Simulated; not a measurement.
# Er2Fe2Se6, a composed functional: a self-consistent calculation at fixed positions

Program: an electronic-structure code (development build), plane waves with its own PAW datasets. The cell is a slab in vacuum. It was generated, and needn't be a real material.

## Input

Lengths are in Å, energies in eV and positions fractional. Keys for the starting density, mixing and convergence are left out.

```yaml
crystal:
  lattice:
    - [8.452347, 0.0, 0.0]
    - [-2.774516, 9.143316, 0.0]
    - [0.0, 0.0, 12.598126]
  atoms:
    - { symbol: Er, position: [0.645308, 0.726741, 0.094032] }
    - { symbol: Er, position: [0.62483, 0.213777, 0.082818] }
    - { symbol: Fe, position: [0.278487, 0.899342, 0.185945] }
    - { symbol: Fe, position: [0.119458, 0.471267, 0.061345] }
    - { symbol: Se, position: [0.9416, 0.877441, 0.161434] }
    - { symbol: Se, position: [0.412897, 0.404615, 0.102269] }
    - { symbol: Se, position: [0.291725, 0.039056, 0.031355] }
    - { symbol: Se, position: [0.809508, 0.510382, 0.087839] }
    - { symbol: Se, position: [0.298518, 0.714792, 0.107659] }
    - { symbol: Se, position: [0.982096, 0.216129, 0.101368] }
kpoints:
  mp_grid: { grid: [3, 2, 1], shift: [0.5, 0.5, 0.0] }
magnetization:
  spin_polarized: false
scf:
  occupations: { method: fermi_dirac, width: 0.0415 }
  lower_state_search: "off"
hamiltonian:
  pseudopotentials: { kind: paw }
  xc:
    exchange: { pbe: { weight: 1.0, kappa: 0.813, mu: 0.1926 } }
    correlation: { pbe: { weight: 1.0, beta: 0.0641 } }
basis:
  ecutwfc: 420
```

## Result

- Free energy: -65781.5763 eV per cell, -6578.1576 eV per atom (its zero depends on the PAW datasets)
- Energy extrapolated to zero smearing: -65781.3568 eV per cell
- Valence electrons: 172
- k-points at the start of the run: 3
- Spin: not polarised

Electrons near each atom are the smooth valence density's integral over a sphere (radii in Å: Er 1.40, Fe 1.40, Se 1.40). The spheres may overlap, only waves up to 11 Å⁻¹ are summed, and the values aren't ionic charges.

| Atom | Electrons |
|---|---|
| Er 1 | 19.98 |
| Er 2 | 19.91 |
| Fe 3 | 15.64 |
| Fe 4 | 15.17 |
| Se 5 | 14.83 |
| Se 6 | 14.81 |
| Se 7 | 14.86 |
| Se 8 | 14.90 |
| Se 9 | 15.24 |
| Se 10 | 14.80 |

Long-wave Fourier components of the smooth valence density, as its integral over the cell times exp(-iG·r), in electrons:

| h k l | d, Å | Re | Im |
|---|---|---|---|
| 0 0 1 | 12.598 | 131 | -95.6 |
| 0 1 0 | 9.143 | -3.46 | 5.79 |
| 1 0 0 | 8.088 | -4.79 | -10.5 |
| 0 1 1 | 7.400 | 2.30 | -6.52 |
| 0 1 -1 | 7.400 | -22.6 | -1.31 |
| 1 -1 0 | 7.181 | -6.57 | -12.6 |
| 1 0 1 | 6.806 | -11.6 | -5.61 |
| 1 0 -1 | 6.806 | -1.79 | -5.10 |
| 0 0 2 | 6.299 | 42.6 | -129 |
| 1 -1 1 | 6.238 | -13.2 | -5.78 |
| 1 -1 -1 | 6.238 | 0.49 | -7.62 |
| 1 1 0 | 5.338 | 8.60 | -16.6 |
| 0 1 2 | 5.187 | -11.2 | -10.2 |
| 0 1 -2 | 5.187 | -24.4 | -29.8 |

This state isn't known to be the ground state.
